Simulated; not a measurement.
# Cd2Hg2O4, a composed functional: a self-consistent calculation at fixed positions

Program: an electronic-structure code (development build), plane waves with its own PAW datasets. The cell is strained, with displaced atoms. It was generated, and needn't be a real material.

## Input

Lengths are in Å, energies in eV and positions fractional. Keys for the starting density, mixing and convergence are left out.

```yaml
crystal:
  lattice:
    - [2.889561, 5.048757, 0.016332]
    - [2.914263, -1.697071, 0.011431]
    - [0.101602, -0.004632, -5.919532]
  atoms:
    - { symbol: Cd, position: [0.026879, 0.01955, 0.977162] }
    - { symbol: Cd, position: [0.489731, 0.521938, 0.026229] }
    - { symbol: Hg, position: [0.216301, 0.780045, 0.493721] }
    - { symbol: Hg, position: [0.714447, 0.217766, 0.535154] }
    - { symbol: O, position: [0.203016, 0.412483, 0.2133] }
    - { symbol: O, position: [0.657196, 0.035875, 0.219558] }
    - { symbol: O, position: [0.39907, 0.036391, 0.831408] }
    - { symbol: O, position: [0.818272, 0.570724, 0.845399] }
kpoints:
  mp_grid: { grid: [3, 5, 3], shift: [0.0, 0.5, 0.0] }
magnetization:
  spin_polarized: false
scf:
  occupations: { method: fermi_dirac }
  lower_state_search: "off"
hamiltonian:
  pseudopotentials: { kind: paw }
  xc: { exchange: pbe, correlation: pbe }
basis:
  ecutwfc: 420
```

## Result

- Free energy: -46398.7668 eV per cell, -5799.8459 eV per atom (its zero depends on the PAW datasets)
- Energy extrapolated to zero smearing: -46398.7471 eV per cell
- Valence electrons: 104
- k-points at the start of the run: 23
- Spin: not polarised

Electrons near each atom are the smooth valence density's integral over a sphere (radii in Å: Cd 1.40, Hg 1.40, O 0.95). The spheres may overlap, only waves up to 11 Å⁻¹ are summed, and the values aren't ionic charges.

| Atom | Electrons |
|---|---|
| Cd 1 | 18.79 |
| Cd 2 | 19.17 |
| Hg 3 | 18.50 |
| Hg 4 | 18.60 |
| O 5 | 5.63 |
| O 6 | 5.59 |
| O 7 | 5.58 |
| O 8 | 5.58 |

Long-wave Fourier components of the smooth valence density, as its integral over the cell times exp(-iG·r), in electrons:

| h k l | d, Å | Re | Im |
|---|---|---|---|
| 0 0 1 | 5.920 | 8.97 | 1.29 |
| 1 0 0 | 5.817 | -4.07 | -3.01 |
| 1 0 1 | 4.160 | -6.51 | 1.04 |
| 1 0 -1 | 4.138 | 4.30 | -5.86 |
| 0 1 0 | 3.372 | 6.20 | -2.32 |
| 0 0 2 | 2.960 | 36.8 | -0.60 |
| 0 1 1 | 2.945 | -5.19 | 4.15 |
| 1 -1 0 | 2.927 | -2.08 | -3.41 |
| 0 1 -1 | 2.915 | -4.51 | -4.63 |
| 2 0 0 | 2.909 | -3.40 | -11.8 |
| 1 1 0 | 2.908 | 36.7 | 2.95 |
| 1 0 2 | 2.643 | 6.25 | 4.20 |
| 1 0 -2 | 2.633 | -1.71 | -11.2 |
| 1 -1 -1 | 2.632 | 30.4 | 6.67 |

This state isn't known to be the ground state.
